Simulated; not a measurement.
# LiVO2, PBE: a self-consistent calculation at fixed positions

Program: an electronic-structure code (development build), plane waves with its own PAW datasets. The cell is a known structure type with other elements put in, at an estimated volume. It was generated, and needn't be a real material.

## Input

Lengths are in Å, energies in eV and positions fractional. Keys for the starting density, mixing and convergence are left out.

```yaml
crystal:
  lattice:
    - [1.45104596, 2.51328151, 0.0]
    - [-1.45104596, 2.51328151, 0.0]
    - [0.0, -1.67552101, 4.82785997]
  atoms:
    - { symbol: Li, position: [0.5, 0.5, 0.5] }
    - { symbol: V, position: [0.0, 0.0, 0.0], spin: 2, spin_axis: [1.0, 0.0, 0.0] }
    - { symbol: O, position: [0.2592, 0.2592, 0.7776] }
    - { symbol: O, position: [0.7408, 0.7408, 0.2224] }
kpoints:
  mp_grid: { grid: [7, 7, 4], shift: [0.0, 0.0, 0.5] }
magnetization:
  noncollinear: true
  spin_orbit: false
  spin_spiral: { q: [-0.058, -0.399, -0.46] }
scf:
  occupations: { method: fermi_dirac }
hamiltonian:
  pseudopotentials: { kind: paw }
  xc: pbe
basis:
  ecutwfc: 420
```

## Result

- Free energy: -4255.9098 eV per cell, -1063.9774 eV per atom (its zero depends on the PAW datasets)
- Energy extrapolated to zero smearing: -4255.8725 eV per cell
- Valence electrons: 28
- k-points at the start of the run: 98
- Spin: spinor wavefunctions

Electrons near each atom are the smooth valence density's integral over a sphere (radii in Å: Li 1.40, V 1.40, O 0.95). The spheres may overlap, only waves up to 11 Å⁻¹ are summed, and the values aren't ionic charges. The spin moments are the program's own, under a smooth weight round each atom that overlaps its neighbours', so an atom can show some of a neighbour's spin and they needn't add up to the total. Each is in the spiral's frame at its atom.

| Atom | Electrons | Spin moment (x, y, z), μB |
|---|---|---|
| Li 1 | 3.26 | -0.01, 0.00, 0.00 |
| V 2 | 13.17 | 1.39, 0.00, 0.00 |
| O 3 | 5.78 | 0.09, -0.07, 0.00 |
| O 4 | 5.78 | 0.09, 0.07, 0.00 |

Long-wave Fourier components of the smooth valence density, as its integral over the cell times exp(-iG·r), in electrons:

| h k l | d, Å | Re | Im |
|---|---|---|---|
| 0 0 1 | 4.828 | 10.1 | 0.00 |
| 1 0 0 | 2.476 | 5.02 | 0.00 |
| 1 1 -1 | 2.476 | 5.02 | 0.00 |
| 0 1 0 | 2.476 | 5.01 | 0.00 |
| 0 0 2 | 2.414 | 1.50 | 0.00 |
| 1 0 -1 | 2.374 | 1.11 | 0.00 |
| 1 1 0 | 2.374 | 1.11 | 0.00 |
| 0 1 -1 | 2.374 | 1.12 | 0.00 |
| 1 0 1 | 2.065 | 13.7 | 0.00 |
| 1 1 -2 | 2.065 | 13.7 | 0.00 |
| 0 1 1 | 2.065 | 13.6 | 0.00 |
| 0 1 -2 | 1.898 | 2.37 | 0.00 |
| 1 0 -2 | 1.898 | 2.34 | 0.00 |
| 1 1 1 | 1.898 | 2.34 | 0.00 |

This state isn't known to be the ground state.
